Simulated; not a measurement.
# Cl4, PBE: a self-consistent calculation at fixed positions

Program: an electronic-structure code (development build), plane waves with its own PAW datasets. The cell is strained, with displaced atoms. It was generated, and needn't be a real material.

## Input

Lengths are in Å, energies in eV and positions fractional. Keys for the starting density, mixing and convergence are left out.

```yaml
crystal:
  lattice:
    - [3.147393, 2.252739, -0.00385]
    - [3.141338, -2.244267, 0.007919]
    - [-0.005379, 0.02177, -8.271538]
  atoms:
    - { symbol: Cl, position: [0.067357, 0.884499, 0.90649] }
    - { symbol: Cl, position: [0.366131, 0.639893, 0.405603] }
    - { symbol: Cl, position: [0.860637, 0.122351, 0.088601] }
    - { symbol: Cl, position: [0.656638, 0.354346, 0.594251] }
kpoints:
  mp_grid: { grid: [5, 5, 2], shift: [0.0, 0.5, 0.0] }
magnetization:
  spin_polarized: false
scf:
  occupations: { method: gaussian, width: 0.2734 }
  lower_state_search: "off"
hamiltonian:
  pseudopotentials: { kind: paw }
  xc: pbe
basis:
  ecutwfc: 420
```

## Result

- Free energy: -4317.3495 eV per cell, -1079.3374 eV per atom (its zero depends on the PAW datasets)
- Energy extrapolated to zero smearing: -4317.3495 eV per cell
- Valence electrons: 28
- k-points at the start of the run: 26
- Spin: not polarised

Electrons near each atom are the smooth valence density's integral over a sphere (radii in Å: Cl 1.28). The spheres may overlap, only waves up to 11 Å⁻¹ are summed, and the values aren't ionic charges.

| Atom | Electrons |
|---|---|
| Cl 1 | 6.54 |
| Cl 2 | 6.18 |
| Cl 3 | 6.54 |
| Cl 4 | 6.18 |

Long-wave Fourier components of the smooth valence density, as its integral over the cell times exp(-iG·r), in electrons:

| h k l | d, Å | Re | Im |
|---|---|---|---|
| 0 0 1 | 8.271 | 0.11 | 0.16 |
| 0 0 2 | 4.136 | 7.60 | 0.13 |
| 1 0 0 | 3.663 | 1.39 | 1.91 |
| 0 1 0 | 3.653 | 0.93 | -0.23 |
| 1 0 1 | 3.353 | 8.02 | 1.81 |
| 0 1 -1 | 3.348 | 8.26 | -0.27 |
| 1 0 -1 | 3.345 | 9.95 | 0.05 |
| 0 1 1 | 3.336 | 9.29 | 0.12 |
| 1 1 0 | 3.144 | 14.0 | 1.06 |
| 1 1 -1 | 2.940 | 0.28 | 1.38 |
| 1 1 1 | 2.938 | -0.28 | 1.41 |
| 0 0 3 | 2.757 | 0.33 | -0.04 |
| 1 0 2 | 2.747 | 8.19 | 1.09 |
| 0 1 -2 | 2.745 | 8.48 | -0.23 |

This state isn't known to be the ground state.
